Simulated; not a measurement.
# Bi2CdO4Lu, r2SCAN with spin-orbit coupling: a self-consistent calculation at fixed positions

Program: an electronic-structure code (development build), plane waves with its own PAW datasets. The cell is a known structure type with other elements put in, then strained and with its atoms displaced. It was generated, and needn't be a real material.

## Input

Lengths are in Å, energies in eV and positions fractional. Keys for the starting density, mixing and convergence are left out.

```yaml
crystal:
  lattice:
    - [3.573927, 0.013086, -0.043531]
    - [0.013086, 3.709924, -0.005852]
    - [-0.107319, -0.014428, 9.217955]
  atoms:
    - { symbol: Bi, position: [0.509672, 0.547133, 0.72227] }
    - { symbol: Bi, position: [0.542109, 0.465424, 0.247158] }
    - { symbol: Cd, position: [0.010335, 0.965037, 0.5026] }
    - { symbol: O, position: [0.486985, 0.008017, 0.86163] }
    - { symbol: O, position: [0.017827, 0.530283, 0.845212] }
    - { symbol: O, position: [0.515869, 0.00398, 0.132152] }
    - { symbol: O, position: [0.049219, 0.481967, 0.142071] }
    - { symbol: Lu, position: [0.000194, 0.027449, 0.986144] }
kpoints:
  mp_grid: { grid: [5, 5, 2], shift: [0.0, 0.5, 0.0] }
magnetization:
  noncollinear: true
  spin_orbit: true
scf:
  occupations: { method: gaussian, width: 0.0144 }
hamiltonian:
  pseudopotentials: { kind: paw_fr }
  xc: r2scan
basis:
  ecutwfc: 500
```

## Result

- Free energy: -50008.7380 eV per cell, -6251.0922 eV per atom (its zero depends on the PAW datasets)
- Energy extrapolated to zero smearing: -50008.7380 eV per cell
- Valence electrons: 99
- k-points at the start of the run: 26
- Spin: spinor wavefunctions, with every site's spin moment under 0.01 μB

Electrons near each atom are the smooth valence density's integral over a sphere (radii in Å: Bi 1.40, Cd 1.40, O 0.95, Lu 1.40). The spheres may overlap, only waves up to 11 Å⁻¹ are summed, and the values aren't ionic charges.

| Atom | Electrons |
|---|---|
| Bi 1 | 12.99 |
| Bi 2 | 13.23 |
| Cd 3 | 18.73 |
| O 4 | 5.85 |
| O 5 | 5.84 |
| O 6 | 5.87 |
| O 7 | 5.90 |
| Lu 8 | 23.33 |

Long-wave Fourier components of the smooth valence density, as its integral over the cell times exp(-iG·r), in electrons:

| h k l | d, Å | Re | Im |
|---|---|---|---|
| 0 0 1 | 9.216 | 17.1 | 2.61 |
| 0 0 2 | 4.608 | 11.4 | -1.35 |
| 0 1 0 | 3.710 | 15.6 | 0.76 |
| 1 0 0 | 3.573 | 15.4 | 0.01 |
| 0 1 -1 | 3.445 | 11.5 | -9.02 |
| 0 1 1 | 3.438 | 0.81 | -4.83 |
| 1 0 -1 | 3.358 | 2.87 | -2.25 |
| 1 0 1 | 3.305 | 6.34 | 1.58 |
| 0 0 3 | 3.072 | -9.26 | 4.85 |
| 0 1 -2 | 2.894 | 44.7 | -5.94 |
| 0 1 2 | 2.885 | 44.9 | 4.76 |
| 1 0 -2 | 2.857 | 42.2 | -8.03 |
| 1 0 2 | 2.792 | 41.7 | 2.43 |
| 1 1 0 | 2.583 | 24.0 | -1.09 |

This state isn't known to be the ground state.
